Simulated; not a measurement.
# Rh3Pa, a composed functional: a self-consistent calculation at fixed positions

Program: an electronic-structure code (development build), plane waves with its own PAW datasets. The cell is strained, with displaced atoms. It was generated, and needn't be a real material.

## Input

Lengths are in Å, energies in eV and positions fractional. Keys for the starting density, mixing and convergence are left out.

```yaml
crystal:
  lattice:
    - [3.927681, 0.073934, -0.030492]
    - [0.073934, 4.089067, 0.091763]
    - [-0.030492, 0.091763, 4.005933]
  atoms:
    - { symbol: Rh, position: [0.008141, 0.518666, 0.502487], spin: 1.0 }
    - { symbol: Rh, position: [0.500993, 0.996901, 0.51054], spin: 1.0 }
    - { symbol: Rh, position: [0.498754, 0.499084, 0.002324], spin: 1.0 }
    - { symbol: Pa, position: [0.001173, 0.001309, 0.999798] }
kpoints:
  mp_grid: { grid: [3, 3, 3], shift: [0, 0, 0] }
magnetization:
  spin_polarized: true
scf:
  occupations: { method: fermi_dirac }
hamiltonian:
  pseudopotentials: { kind: paw }
  xc: { preset: r2scan0, exx: 0.118 }
basis:
  ecutwfc: 500
```

## Result

The hybrid ran on the mesh above. Its free energy and density were then corrected to a 5×5×5 mesh, by adding the change that an r2SCAN run showed between the two meshes.

- Free energy: -32902.7603 eV per cell, -8225.6901 eV per atom (its zero depends on the PAW datasets)
- Valence electrons: 64
- k-points at the start of the run: 14
- Spin: collinear, with every site's spin moment under 0.01 μB

Electrons near each atom are the smooth valence density's integral over a sphere (radii in Å: Rh 1.40, Pa 1.40). The spheres may overlap, only waves up to 11 Å⁻¹ are summed, and the values aren't ionic charges.

| Atom | Electrons |
|---|---|
| Rh 1 | 16.51 |
| Rh 2 | 16.55 |
| Rh 3 | 16.53 |
| Pa 4 | 9.91 |

Long-wave Fourier components of the smooth valence density, as its integral over the cell times exp(-iG·r), in electrons:

| h k l | d, Å | Re | Im |
|---|---|---|---|
| 0 1 0 | 4.084 | -5.85 | 1.67 |
| 0 0 1 | 4.003 | -5.94 | 0.89 |
| 1 0 0 | 3.925 | -6.00 | -0.73 |
| 0 1 1 | 2.926 | -6.20 | -0.83 |
| 1 1 0 | 2.884 | -5.96 | 1.69 |
| 1 0 -1 | 2.826 | -6.11 | 0.70 |
| 0 1 -1 | 2.795 | -6.11 | -2.14 |
| 1 0 1 | 2.780 | -6.09 | -0.02 |
| 1 -1 0 | 2.779 | -6.05 | -0.40 |
| 1 1 1 | 2.363 | 27.7 | -2.03 |
| 1 -1 -1 | 2.330 | 27.2 | 1.14 |
| 1 1 -1 | 2.318 | 26.9 | -0.41 |
| 1 -1 1 | 2.238 | 25.6 | -0.41 |
| 0 2 0 | 2.042 | 22.0 | -1.27 |

This state isn't known to be the ground state.
